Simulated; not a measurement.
# Si8Hf8, PBE: a self-consistent calculation at fixed positions

Program: an electronic-structure code (development build), plane waves with its own PAW datasets. The cell is a slab in vacuum. It was generated, and needn't be a real material.

## Input

Lengths are in Å, energies in eV and positions fractional. Keys for the starting density, mixing and convergence are left out.

```yaml
crystal:
  lattice:
    - [3.720621, 0.0, 0.0]
    - [-0.083639, -7.054272, 0.0]
    - [0.0, 0.0, 18.32725]
  atoms:
    - { symbol: Si, position: [0.245905, 0.027935, 0.175395] }
    - { symbol: Si, position: [0.170422, 0.99759, 0.465949] }
    - { symbol: Si, position: [0.756929, 0.467188, 0.038472] }
    - { symbol: Si, position: [0.717806, 0.418678, 0.317794] }
    - { symbol: Si, position: [0.187763, 0.509001, 0.240298] }
    - { symbol: Si, position: [0.121411, 0.480326, 0.530459] }
    - { symbol: Si, position: [0.733254, 0.95979, 0.103911] }
    - { symbol: Si, position: [0.679685, 0.918364, 0.390302] }
    - { symbol: Hf, position: [0.2249, 0.167831, 0.033435] }
    - { symbol: Hf, position: [0.206651, 0.137223, 0.315454] }
    - { symbol: Hf, position: [0.723604, 0.296013, 0.17516] }
    - { symbol: Hf, position: [0.640548, 0.261591, 0.459838] }
    - { symbol: Hf, position: [0.207002, 0.681143, 0.108693] }
    - { symbol: Hf, position: [0.175432, 0.638321, 0.387468] }
    - { symbol: Hf, position: [0.718213, 0.797438, 0.247354] }
    - { symbol: Hf, position: [0.63386, 0.770147, 0.526893] }
kpoints:
  mp_grid: { grid: [5, 3, 1], shift: [0.0, 0.0, 0.0] }
magnetization:
  spin_polarized: false
scf:
  occupations: { method: fermi_dirac }
  lower_state_search: "off"
hamiltonian:
  pseudopotentials: { kind: paw }
  xc: pbe
basis:
  ecutwfc: 420
```

## Result

- Free energy: -130862.5144 eV per cell, -8178.9071 eV per atom (its zero depends on the PAW datasets)
- Energy extrapolated to zero smearing: -130862.3613 eV per cell
- Valence electrons: 240
- k-points at the start of the run: 8
- Spin: not polarised

Electrons near each atom are the smooth valence density's integral over a sphere (radii in Å: Si 1.40, Hf 1.40). The spheres may overlap, only waves up to 11 Å⁻¹ are summed, and the values aren't ionic charges.

| Atom | Electrons |
|---|---|
| Si 1 | 4.00 |
| Si 2 | 3.82 |
| Si 3 | 3.33 |
| Si 4 | 3.81 |
| Si 5 | 3.84 |
| Si 6 | 3.31 |
| Si 7 | 3.89 |
| Si 8 | 3.89 |
| Hf 9 | 23.89 |
| Hf 10 | 24.07 |
| Hf 11 | 24.19 |
| Hf 12 | 24.04 |
| Hf 13 | 24.06 |
| Hf 14 | 24.06 |
| Hf 15 | 24.05 |
| Hf 16 | 23.94 |

Long-wave Fourier components of the smooth valence density, as its integral over the cell times exp(-iG·r), in electrons:

| h k l | d, Å | Re | Im |
|---|---|---|---|
| 0 0 1 | 18.327 | -26.2 | -129 |
| 0 0 2 | 9.164 | 23.5 | -10.8 |
| 0 1 0 | 7.054 | 3.02 | 0.20 |
| 0 1 1 | 6.583 | 1.35 | -22.2 |
| 0 1 -1 | 6.583 | 7.71 | -18.7 |
| 0 0 3 | 6.109 | -22.3 | -27.6 |
| 0 1 2 | 5.590 | 4.15 | -2.14 |
| 0 1 -2 | 5.590 | -12.9 | -10.0 |
| 0 1 3 | 4.618 | 2.75 | 2.90 |
| 0 1 -3 | 4.618 | 32.6 | -33.4 |
| 0 0 4 | 4.582 | 17.2 | -14.3 |
| 0 1 4 | 3.842 | 47.2 | -35.0 |
| 0 1 -4 | 3.842 | 8.76 | 9.20 |
| 1 0 0 | 3.720 | -8.39 | -5.51 |

This state isn't known to be the ground state.
